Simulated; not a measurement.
# BaCl2, r2SCAN50: a self-consistent calculation at fixed positions

Program: an electronic-structure code (development build), plane waves with its own PAW datasets. The cell is a known structure type with other elements put in, at an estimated volume. It was generated, and needn't be a real material.

## Input

Lengths are in Å, energies in eV and positions fractional. Keys for the starting density, mixing and convergence are left out.

```yaml
crystal:
  lattice:
    - [0.0, 3.612374, 3.612374]
    - [3.612374, 0.0, 3.612374]
    - [3.612374, 3.612374, 0.0]
  atoms:
    - { symbol: Ba, position: [0.0, 0.0, 0.0] }
    - { symbol: Cl, position: [0.25, 0.25, 0.25] }
    - { symbol: Cl, position: [0.75, 0.75, 0.75] }
kpoints:
  mp_grid: { grid: [3, 3, 3], shift: [0, 0, 0] }
magnetization:
  spin_polarized: false
scf:
  occupations: { method: gaussian, width: 0.133 }
hamiltonian:
  pseudopotentials: { kind: paw }
  xc: r2scan50
basis:
  ecutwfc: 500
```

## Result

The hybrid ran on the mesh above. Its free energy and density were then corrected to a 4×4×4 mesh, by adding the change that an r2SCAN run showed between the two meshes.

- Free energy: -8140.3506 eV per cell, -2713.4502 eV per atom (its zero depends on the PAW datasets)
- Valence electrons: 24
- k-points at the start of the run: 4
- Spin: not polarised

Electrons near each atom are the smooth valence density's integral over a sphere (radii in Å: Ba 1.40, Cl 1.28). The spheres may overlap, only waves up to 11 Å⁻¹ are summed, and the values aren't ionic charges.

| Atom | Electrons |
|---|---|
| Ba 1 | 7.30 |
| Cl 2 | 6.29 |
| Cl 3 | 6.29 |

Long-wave Fourier components of the smooth valence density, as its integral over the cell times exp(-iG·r), in electrons:

| h k l | d, Å | Re | Im |
|---|---|---|---|
| 1 1 1 | 4.171 | 5.39 | 0.00 |
| 0 1 0 | 4.171 | 5.39 | 0.00 |
| 1 0 0 | 4.171 | 5.39 | 0.00 |
| 0 0 1 | 4.171 | 5.39 | 0.00 |
| 0 1 1 | 3.612 | -4.40 | 0.00 |
| 1 0 1 | 3.612 | -4.40 | 0.00 |
| 1 1 0 | 3.612 | -4.40 | 0.00 |
| 1 1 2 | 2.554 | 7.81 | 0.00 |
| 1 -1 0 | 2.554 | 7.81 | 0.00 |
| 0 1 -1 | 2.554 | 7.81 | 0.00 |
| 1 0 -1 | 2.554 | 7.81 | 0.00 |
| 1 2 1 | 2.554 | 7.81 | 0.00 |
| 2 1 1 | 2.554 | 7.81 | 0.00 |
| 1 2 2 | 2.178 | 1.45 | 0.00 |

This state isn't known to be the ground state.
